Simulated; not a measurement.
# Fe3As3Mn3, PBE: a self-consistent calculation at fixed positions

Program: an electronic-structure code (development build), plane waves with its own PAW datasets. The cell is disordered. It was generated, and needn't be a real material.

## Input

Lengths are in Å, energies in eV and positions fractional. Keys for the starting density, mixing and convergence are left out.

```yaml
crystal:
  lattice:
    - [5.127623, -0.189566, -0.247703]
    - [-0.602891, 5.04357, -0.255505]
    - [0.583337, -0.214046, 4.855753]
  atoms:
    - { symbol: Fe, position: [0.080906, 0.483965, 0.467551] }
    - { symbol: Fe, position: [0.879565, 0.061008, 0.224984] }
    - { symbol: Fe, position: [0.532484, 0.855692, 0.916441] }
    - { symbol: As, position: [0.30471, 0.101813, 0.406295] }
    - { symbol: As, position: [0.707131, 0.253843, 0.706445] }
    - { symbol: As, position: [0.939762, 0.895912, 0.648891] }
    - { symbol: Mn, position: [0.063944, 0.653891, 0.007857] }
    - { symbol: Mn, position: [0.613418, 0.460386, 0.207883] }
    - { symbol: Mn, position: [0.255747, 0.218584, 0.899548] }
kpoints:
  mp_grid: { grid: [4, 4, 4], shift: [0.0, 0.5, 0.0] }
magnetization:
  spin_polarized: false
scf:
  occupations: { method: fermi_dirac }
  lower_state_search: "off"
hamiltonian:
  pseudopotentials: { kind: paw }
  xc: pbe
basis:
  ecutwfc: 420
```

## Result

- Free energy: -39699.7437 eV per cell, -4411.0826 eV per atom (its zero depends on the PAW datasets)
- Energy extrapolated to zero smearing: -39699.4353 eV per cell
- Valence electrons: 138
- k-points at the start of the run: 32
- Spin: not polarised

Electrons near each atom are the smooth valence density's integral over a sphere (radii in Å: Fe 1.40, As 1.40, Mn 1.40). The spheres may overlap, only waves up to 11 Å⁻¹ are summed, and the values aren't ionic charges.

| Atom | Electrons |
|---|---|
| Fe 1 | 15.94 |
| Fe 2 | 16.04 |
| Fe 3 | 15.78 |
| As 4 | 14.56 |
| As 5 | 14.52 |
| As 6 | 14.79 |
| Mn 7 | 14.62 |
| Mn 8 | 14.47 |
| Mn 9 | 14.89 |

Long-wave Fourier components of the smooth valence density, as its integral over the cell times exp(-iG·r), in electrons:

| h k l | d, Å | Re | Im |
|---|---|---|---|
| 1 0 0 | 5.069 | 14.6 | 1.04 |
| 0 1 0 | 5.002 | 10.2 | -13.4 |
| 0 0 1 | 4.859 | 5.88 | 0.20 |
| 1 -1 0 | 3.853 | 0.81 | -5.56 |
| 0 1 -1 | 3.669 | 4.46 | 4.01 |
| 1 0 1 | 3.613 | -13.9 | -1.12 |
| 1 0 -1 | 3.411 | -14.4 | 3.36 |
| 0 1 1 | 3.327 | -3.18 | 21.5 |
| 1 1 0 | 3.326 | -5.46 | 11.3 |
| 1 -1 1 | 3.210 | -0.01 | -3.18 |
| 1 -1 -1 | 2.858 | 1.85 | 12.1 |
| 1 1 -1 | 2.780 | 4.12 | 5.69 |
| 1 1 1 | 2.710 | -8.25 | -12.6 |
| 2 0 0 | 2.534 | 6.00 | -10.4 |

This state isn't known to be the ground state.
